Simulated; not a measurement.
# Co2O4, PBE: a self-consistent calculation at fixed positions

Program: an electronic-structure code (development build), plane waves with its own PAW datasets. The cell is a known structure type with other elements put in, at an estimated volume. It was generated, and needn't be a real material.

## Input

Lengths are in Å, energies in eV and positions fractional. Keys for the starting density, mixing and convergence are left out.

```yaml
crystal:
  lattice:
    - [4.41248058, 0.0, 0.0]
    - [0.0, 4.41248058, 0.0]
    - [0.0, 0.0, 2.90055151]
  atoms:
    - { symbol: Co, position: [0.0, 0.0, 0.0], spin: 5.0 }
    - { symbol: Co, position: [0.5, 0.5, 0.5], spin: 5.0 }
    - { symbol: O, position: [0.304, 0.304, 0.0] }
    - { symbol: O, position: [0.696, 0.696, 0.0] }
    - { symbol: O, position: [0.804, 0.196, 0.5] }
    - { symbol: O, position: [0.196, 0.804, 0.5] }
kpoints:
  mp_grid: { grid: [4, 4, 6], shift: [0.0, 0.0, 0.0] }
magnetization:
  spin_polarized: true
scf:
  occupations: { method: gaussian, width: 0.0902 }
hamiltonian:
  pseudopotentials: { kind: paw }
  xc: pbe
basis:
  ecutwfc: 420
```

## Result

- Free energy: -12517.5427 eV per cell, -2086.2571 eV per atom (its zero depends on the PAW datasets)
- Energy extrapolated to zero smearing: -12517.5366 eV per cell
- Valence electrons: 58
- k-points at the start of the run: 24
- Spin: collinear
- Total spin moment of the cell: about 2.2 μB

Electrons near each atom are the smooth valence density's integral over a sphere (radii in Å: Co 1.39, O 0.95). The spheres may overlap, only waves up to 11 Å⁻¹ are summed, and the values aren't ionic charges. The spin moments are the program's own, from other spheres that don't overlap.

| Atom | Electrons | Spin moment, μB |
|---|---|---|
| Co 1 | 17.84 | 0.68 |
| Co 2 | 17.84 | 0.68 |
| O 3 | 5.61 | 0.18 |
| O 4 | 5.61 | 0.18 |
| O 5 | 5.61 | 0.18 |
| O 6 | 5.61 | 0.18 |

Long-wave Fourier components of the smooth valence density, as the integral over the cell of the density times exp(-iG·r), in electrons:

| h k l | d, Å | Re | Im |
|---|---|---|---|
| 1 1 0 | 3.120 | 27.1 | 0.00 |
| 1 -1 0 | 3.120 | 27.1 | 0.00 |
| 0 1 1 | 2.424 | 17.0 | 0.00 |
| 0 1 -1 | 2.424 | 17.0 | 0.00 |
| 1 0 1 | 2.424 | 17.0 | 0.00 |
| 1 0 -1 | 2.424 | 17.0 | 0.00 |
| 0 2 0 | 2.206 | 10.2 | 0.00 |
| 2 0 0 | 2.206 | 10.2 | 0.00 |
| 1 1 1 | 2.124 | -11.4 | 0.00 |
| 1 1 -1 | 2.124 | -11.4 | 0.00 |
| 1 -1 1 | 2.124 | 11.4 | 0.00 |
| 1 -1 -1 | 2.124 | 11.4 | 0.00 |
| 1 2 0 | 1.973 | 6.96 | 0.00 |
| 1 -2 0 | 1.973 | -6.96 | 0.00 |

This state isn't known to be the ground state.
